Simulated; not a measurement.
# Cr3S6Li3, r2SCAN: a self-consistent calculation at fixed positions

Program: an electronic-structure code (development build), plane waves with its own PAW datasets. The cell is a slab in vacuum. It was generated, and needn't be a real material.

## Input

Lengths are in Å, energies in eV and positions fractional. Keys for the starting density, mixing and convergence are left out.

```yaml
crystal:
  lattice:
    - [6.108518, 0.0, 0.0]
    - [-0.080145, 3.485668, 0.0]
    - [0.0, 0.0, 18.227166]
  atoms:
    - { symbol: Cr, position: [0.002973, 0.115405, 0.0191] }
    - { symbol: Cr, position: [0.976862, 0.610608, 0.192129] }
    - { symbol: Cr, position: [0.938346, 0.211415, 0.342178] }
    - { symbol: S, position: [0.216095, 0.515099, 0.065165] }
    - { symbol: S, position: [0.19935, 0.094937, 0.25712] }
    - { symbol: S, position: [0.143862, 0.626457, 0.397721] }
    - { symbol: S, position: [0.729093, 0.166192, 0.133089] }
    - { symbol: S, position: [0.708412, 0.69438, 0.300068] }
    - { symbol: S, position: [0.715049, 0.156035, 0.458811] }
    - { symbol: Li, position: [0.498256, 0.074063, 0.027328] }
    - { symbol: Li, position: [0.443705, 0.700664, 0.193619] }
    - { symbol: Li, position: [0.385313, 0.155172, 0.351208] }
kpoints:
  mp_grid: { grid: [3, 5, 1], shift: [0.5, 0.0, 0.0] }
magnetization:
  spin_polarized: false
scf:
  occupations: { method: fermi_dirac }
  lower_state_search: "off"
hamiltonian:
  pseudopotentials: { kind: paw }
  xc: r2scan
basis:
  ecutwfc: 500
```

## Result

- Free energy: -16199.6993 eV per cell, -1349.9749 eV per atom (its zero depends on the PAW datasets)
- Energy extrapolated to zero smearing: -16199.4575 eV per cell
- Valence electrons: 87
- k-points at the start of the run: 8
- Spin: not polarised

Electrons near each atom are the smooth valence density's integral over a sphere (radii in Å: Cr 1.40, S 1.32, Li 1.40). The spheres may overlap, only waves up to 11 Å⁻¹ are summed, and the values aren't ionic charges.

| Atom | Electrons |
|---|---|
| Cr 1 | 13.21 |
| Cr 2 | 13.08 |
| Cr 3 | 13.67 |
| S 4 | 5.51 |
| S 5 | 5.53 |
| S 6 | 5.34 |
| S 7 | 5.32 |
| S 8 | 5.38 |
| S 9 | 4.94 |
| Li 10 | 2.64 |
| Li 11 | 2.76 |
| Li 12 | 3.18 |

Long-wave Fourier components of the smooth valence density, as the integral over the cell of the density times exp(-iG·r), in electrons:

| h k l | d, Å | Re | Im |
|---|---|---|---|
| 0 0 1 | 18.227 | 9.95 | -54.9 |
| 0 0 2 | 9.114 | -3.02 | 2.16 |
| 1 0 0 | 6.107 | 32.3 | 4.85 |
| 0 0 3 | 6.076 | 15.6 | -9.50 |
| 1 0 1 | 5.790 | 11.6 | -25.4 |
| 1 0 -1 | 5.790 | 3.88 | 14.7 |
| 1 0 2 | 5.073 | -3.15 | -0.66 |
| 1 0 -2 | 5.073 | 0.38 | -3.61 |
| 0 0 4 | 4.557 | 3.60 | -5.30 |
| 1 0 3 | 4.307 | 10.5 | -5.54 |
| 1 0 -3 | 4.307 | 11.1 | -2.67 |
| 1 0 4 | 3.652 | 0.69 | -4.29 |
| 1 0 -4 | 3.652 | 4.21 | -2.07 |
| 0 0 5 | 3.645 | 14.5 | 0.89 |

This state isn't known to be the ground state. Spin polarisation was switched off, and a magnetic state may lie much lower.
